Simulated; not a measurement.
# Ba3In2Br2O5, PBE: a self-consistent calculation at fixed positions

Program: an electronic-structure code (development build), plane waves with its own PAW datasets. The cell is strained, with displaced atoms. It was generated, and needn't be a real material.

## Input

Lengths are in Å, energies in eV and positions fractional. Keys for the starting density, mixing and convergence are left out.

```yaml
crystal:
  lattice:
    - [-0.039089, 4.341983, -0.034508]
    - [4.101483, -0.039089, 0.112524]
    - [1.689293, 2.256301, -12.952877]
  atoms:
    - { symbol: Ba, position: [0.496877, 0.449361, 0.005948] }
    - { symbol: Ba, position: [0.345866, 0.376558, 0.312189] }
    - { symbol: Ba, position: [0.644714, 0.626469, 0.695742] }
    - { symbol: In, position: [0.057979, 0.052128, 0.852614] }
    - { symbol: In, position: [0.95052, 0.913526, 0.160793] }
    - { symbol: Br, position: [0.18004, 0.210759, 0.58467] }
    - { symbol: Br, position: [0.822193, 0.773606, 0.403993] }
    - { symbol: O, position: [0.586297, 0.095081, 0.831611] }
    - { symbol: O, position: [0.07016, 0.614277, 0.833615] }
    - { symbol: O, position: [0.41668, 0.936908, 0.185494] }
    - { symbol: O, position: [0.878871, 0.405913, 0.181673] }
    - { symbol: O, position: [0.00494, 0.992073, 0.990012] }
kpoints:
  mp_grid: { grid: [4, 5, 2], shift: [0.5, 0.0, 0.5] }
magnetization:
  spin_polarized: false
scf:
  occupations: { method: fermi_dirac }
  lower_state_search: "off"
hamiltonian:
  pseudopotentials: { kind: paw }
  xc: pbe
basis:
  ecutwfc: 420
```

## Result

- Free energy: -37458.3626 eV per cell, -3121.5302 eV per atom (its zero depends on the PAW datasets)
- Energy extrapolated to zero smearing: -37458.3626 eV per cell
- Valence electrons: 100
- k-points at the start of the run: 20
- Spin: not polarised

Electrons near each atom are the smooth valence density's integral over a sphere (radii in Å: Ba 1.40, In 1.40, Br 1.40, O 0.95). The spheres may overlap, only waves up to 11 Å⁻¹ are summed, and the values aren't ionic charges.

| Atom | Electrons |
|---|---|
| Ba 1 | 7.35 |
| Ba 2 | 7.46 |
| Ba 3 | 7.40 |
| In 4 | 12.48 |
| In 5 | 11.67 |
| Br 6 | 6.13 |
| Br 7 | 6.17 |
| O 8 | 5.65 |
| O 9 | 5.74 |
| O 10 | 5.65 |
| O 11 | 5.68 |
| O 12 | 5.79 |

Long-wave Fourier components of the smooth valence density, as its integral over the cell times exp(-iG·r), in electrons:

| h k l | d, Å | Re | Im |
|---|---|---|---|
| 0 0 1 | 12.976 | 22.2 | -1.33 |
| 0 0 2 | 6.488 | -14.7 | 3.21 |
| 0 0 3 | 4.325 | -17.2 | 5.32 |
| 1 0 1 | 4.292 | 10.5 | 0.89 |
| 1 0 0 | 4.271 | 14.5 | 0.47 |
| 0 1 0 | 4.080 | 11.9 | 0.11 |
| 0 1 1 | 4.014 | 13.9 | 0.35 |
| 1 0 2 | 3.904 | 5.33 | 0.14 |
| 1 0 -1 | 3.856 | 7.01 | -0.11 |
| 0 1 -1 | 3.781 | 8.24 | -1.30 |
| 0 1 2 | 3.628 | 2.87 | -1.15 |
| 1 0 3 | 3.355 | -7.12 | 2.25 |
| 1 0 -2 | 3.305 | -3.50 | -3.73 |
| 0 1 -2 | 3.303 | -2.76 | -4.01 |

This state isn't known to be the ground state.
